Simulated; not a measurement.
# Tb2Ru2As2O2, r2SCAN: a self-consistent calculation at fixed positions

Program: an electronic-structure code (development build), plane waves with its own PAW datasets. The cell is strained, with displaced atoms. It was generated, and needn't be a real material.

## Input

Lengths are in Å, energies in eV and positions fractional. Keys for the starting density, mixing and convergence are left out.

```yaml
crystal:
  lattice:
    - [4.060586, -0.114736, 0.072908]
    - [-0.114736, 3.995607, -0.026945]
    - [0.146183, -0.054026, 8.051046]
  atoms:
    - { symbol: Tb, position: [0.209866, 0.24892, 0.116926] }
    - { symbol: Tb, position: [0.781538, 0.771419, 0.875224] }
    - { symbol: Ru, position: [0.712708, 0.287312, 0.511369] }
    - { symbol: Ru, position: [0.225734, 0.746317, 0.494807] }
    - { symbol: As, position: [0.260954, 0.201493, 0.682468] }
    - { symbol: As, position: [0.750125, 0.728692, 0.32561] }
    - { symbol: O, position: [0.736023, 0.199364, 0.993824] }
    - { symbol: O, position: [0.278812, 0.744759, 0.000394] }
kpoints:
  mp_grid: { grid: [5, 5, 3], shift: [0.5, 0.0, 0.5] }
magnetization:
  spin_polarized: false
scf:
  occupations: { method: fermi_dirac }
  lower_state_search: standard
hamiltonian:
  pseudopotentials: { kind: paw }
  xc: r2scan
basis:
  ecutwfc: 500
```

## Result

- Free energy: -42559.2604 eV per cell, -5319.9076 eV per atom (its zero depends on the PAW datasets)
- Valence electrons: 112
- Spin: not polarised

Electrons near each atom are the smooth valence density's integral over a sphere (radii in Å: Tb 1.40, Ru 1.40, As 1.40, O 0.95). The spheres may overlap, only waves up to 11 Å⁻¹ are summed, and the values aren't ionic charges.

| Atom | Electrons |
|---|---|
| Tb 1 | 16.95 |
| Tb 2 | 17.12 |
| Ru 3 | 15.40 |
| Ru 4 | 15.34 |
| As 5 | 14.52 |
| As 6 | 14.48 |
| O 7 | 5.84 |
| O 8 | 5.79 |

Long-wave Fourier components of the smooth valence density, as its integral over the cell times exp(-iG·r), in electrons:

| h k l | d, Å | Re | Im |
|---|---|---|---|
| 0 0 1 | 8.047 | -5.01 | 1.73 |
| 1 0 0 | 4.054 | 3.09 | 0.08 |
| 0 0 2 | 4.023 | 21.0 | 0.27 |
| 0 1 0 | 3.991 | 2.33 | 0.93 |
| 1 0 1 | 3.673 | 5.38 | -1.92 |
| 0 1 -1 | 3.592 | 1.87 | -6.67 |
| 1 0 -1 | 3.570 | 2.89 | 0.70 |
| 0 1 1 | 3.558 | 7.85 | 4.13 |
| 1 -1 0 | 2.928 | 14.8 | -6.54 |
| 1 0 2 | 2.908 | -37.1 | -0.20 |
| 0 1 -2 | 2.850 | 36.1 | 1.41 |
| 0 1 2 | 2.817 | -40.3 | -1.43 |
| 1 0 -2 | 2.806 | 33.7 | -0.79 |
| 1 -1 1 | 2.782 | 20.5 | 10.6 |

This state isn't known to be the ground state.
